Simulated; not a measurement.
# Cs3Se2O8H, r2SCAN: a self-consistent calculation at fixed positions

Program: an electronic-structure code (development build), plane waves with its own PAW datasets. The cell is a slab in vacuum. It was generated, and needn't be a real material.

## Input

Lengths are in Å, energies in eV and positions fractional. Keys for the starting density, mixing and convergence are left out.

```yaml
crystal:
  lattice:
    - [6.267684, 0.0, 0.0]
    - [2.353723, 8.00355, 0.0]
    - [0.0, 0.0, 21.39849766]
  atoms:
    - { symbol: Cs, position: [0.038179, 0.019386, 0.39722415] }
    - { symbol: Cs, position: [0.319567, 0.442273, 0.44836801] }
    - { symbol: Cs, position: [0.190546, 0.745679, 0.60277585] }
    - { symbol: Se, position: [0.63515, 0.856809, 0.51051761] }
    - { symbol: Se, position: [0.850293, 0.343071, 0.54707215] }
    - { symbol: O, position: [0.615212, 0.428242, 0.57873187] }
    - { symbol: O, position: [0.663764, 0.805183, 0.57927639] }
    - { symbol: O, position: [0.902791, 0.760203, 0.47996545] }
    - { symbol: O, position: [0.87401, 0.373173, 0.46736064] }
    - { symbol: O, position: [0.610511, 0.042893, 0.50179347] }
    - { symbol: O, position: [0.899384, 0.114805, 0.55809052] }
    - { symbol: O, position: [0.444967, 0.785944, 0.475446] }
    - { symbol: O, position: [0.047452, 0.392198, 0.58170612] }
    - { symbol: H, position: [0.732184, 0.081974, 0.53367033] }
kpoints:
  mp_grid: { grid: [3, 3, 1], shift: [0.0, 0.5, 0.0] }
magnetization:
  spin_polarized: false
scf:
  occupations: { method: fermi_dirac }
  lower_state_search: "off"
hamiltonian:
  pseudopotentials: { kind: paw }
  xc: r2scan
efield:
  axis: 3
  dipole_correction: true
  amplitude: -0.056
basis:
  ecutwfc: 500
```

## Result

- Free energy: -32573.1698 eV per cell, -2326.6550 eV per atom (its zero depends on the PAW datasets)
- Energy extrapolated to zero smearing: -32573.1698 eV per cell
- Valence electrons: 108
- k-points at the start of the run: 5
- Spin: not polarised

Electrons near each atom are the smooth valence density's integral over a sphere (radii in Å: Cs 1.40, Se 1.40, O 0.95, H 0.66). The spheres may overlap, only waves up to 11 Å⁻¹ are summed, and the values aren't ionic charges.

| Atom | Electrons |
|---|---|
| Cs 1 | 6.66 |
| Cs 2 | 6.67 |
| Cs 3 | 6.68 |
| Se 4 | 18.97 |
| Se 5 | 17.81 |
| O 6 | 5.82 |
| O 7 | 5.96 |
| O 8 | 5.67 |
| O 9 | 5.68 |
| O 10 | 6.12 |
| O 11 | 5.68 |
| O 12 | 5.77 |
| O 13 | 5.83 |
| H 14 | 0.85 |

Long-wave Fourier components of the smooth valence density, as its integral over the cell times exp(-iG·r), in electrons:

| h k l | d, Å | Re | Im |
|---|---|---|---|
| 0 0 1 | 21.398 | -99.4 | 11.3 |
| 0 0 2 | 10.699 | 76.6 | -19.7 |
| 0 1 0 | 8.004 | 1.57 | 3.99 |
| 0 1 1 | 7.496 | -1.73 | -9.06 |
| 0 1 -1 | 7.496 | -1.48 | 1.73 |
| 0 0 3 | 7.133 | -48.1 | 23.3 |
| 0 1 2 | 6.409 | 0.70 | 11.2 |
| 0 1 -2 | 6.409 | 3.51 | -4.86 |
| 1 0 0 | 6.013 | 6.82 | 28.6 |
| 1 0 1 | 5.789 | -11.4 | -28.1 |
| 1 0 -1 | 5.789 | 2.23 | -29.1 |
| 1 1 0 | 5.630 | -1.69 | -13.5 |
| 1 1 1 | 5.445 | 7.70 | 12.4 |
| 1 1 -1 | 5.445 | 0.20 | 12.6 |

This state isn't known to be the ground state.
